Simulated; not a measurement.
# Cr2Se2, PBE0: a self-consistent calculation at fixed positions

Program: an electronic-structure code (development build), plane waves with its own PAW datasets. The cell is a known structure type with other elements put in, at an estimated volume. It was generated, and needn't be a real material.

## Input

Lengths are in Å, energies in eV and positions fractional. Keys for the starting density, mixing and convergence are left out.

```yaml
crystal:
  lattice:
    - [1.965732, 3.404748, 0.0]
    - [-1.965732, 3.404748, 0.0]
    - [0.0, 0.0, 6.416194]
  atoms:
    - { symbol: Cr, position: [0.66667, 0.66666, 0.0], spin: 3.0 }
    - { symbol: Cr, position: [0.33334, 0.33333, 0.5], spin: 3.0 }
    - { symbol: Se, position: [0.66667, 0.66666, 0.375], spin: 0.0 }
    - { symbol: Se, position: [0.33334, 0.33333, 0.875], spin: 0.0 }
kpoints:
  mp_grid: { grid: [5, 5, 3], shift: [0, 0, 0] }
magnetization:
  spin_polarized: true
scf:
  occupations: { method: fermi_dirac }
hamiltonian:
  pseudopotentials: { kind: paw }
  xc: pbe0
basis:
  ecutwfc: 420
```

## Result

- Free energy: -17696.4128 eV per cell, -4424.1032 eV per atom (its zero depends on the PAW datasets)
- Energy extrapolated to zero smearing: -17696.4034 eV per cell
- Valence electrons: 60
- k-points at the start of the run: 10
- Spin: collinear
- Total spin moment of the cell: about 8.0 μB

Electrons near each atom are the smooth valence density's integral over a sphere (radii in Å: Cr 1.40, Se 1.40). The spheres may overlap, only waves up to 11 Å⁻¹ are summed, and the values aren't ionic charges. The spin moments are the program's own, from other spheres that don't overlap.

| Atom | Electrons | Spin moment, μB |
|---|---|---|
| Cr 1 | 13.36 | 3.50 |
| Cr 2 | 13.36 | 3.50 |
| Se 3 | 15.35 | -0.16 |
| Se 4 | 15.35 | -0.16 |

Long-wave Fourier components of the smooth valence density, as the integral over the cell of the density times exp(-iG·r), in electrons:

| h k l | d, Å | Re | Im |
|---|---|---|---|
| 1 0 0 | 3.405 | -21.9 | 0.00 |
| 0 1 0 | 3.405 | -21.9 | 0.00 |
| 1 1 0 | 3.405 | -21.9 | 0.00 |
| 0 0 2 | 3.208 | 19.6 | 22.8 |
| 1 0 1 | 3.007 | 13.4 | 2.92 |
| 1 0 -1 | 3.007 | -13.4 | 2.92 |
| 0 1 1 | 3.007 | 13.4 | 2.92 |
| 0 1 -1 | 3.007 | -13.4 | 2.92 |
| 1 1 1 | 3.007 | -13.4 | -2.92 |
| 1 1 -1 | 3.007 | 13.4 | -2.92 |
| 0 1 2 | 2.335 | -7.83 | -8.98 |
| 0 1 -2 | 2.335 | -7.83 | 8.98 |
| 1 0 2 | 2.335 | -7.83 | -8.98 |
| 1 0 -2 | 2.335 | -7.83 | 8.98 |

This state isn't known to be the ground state.
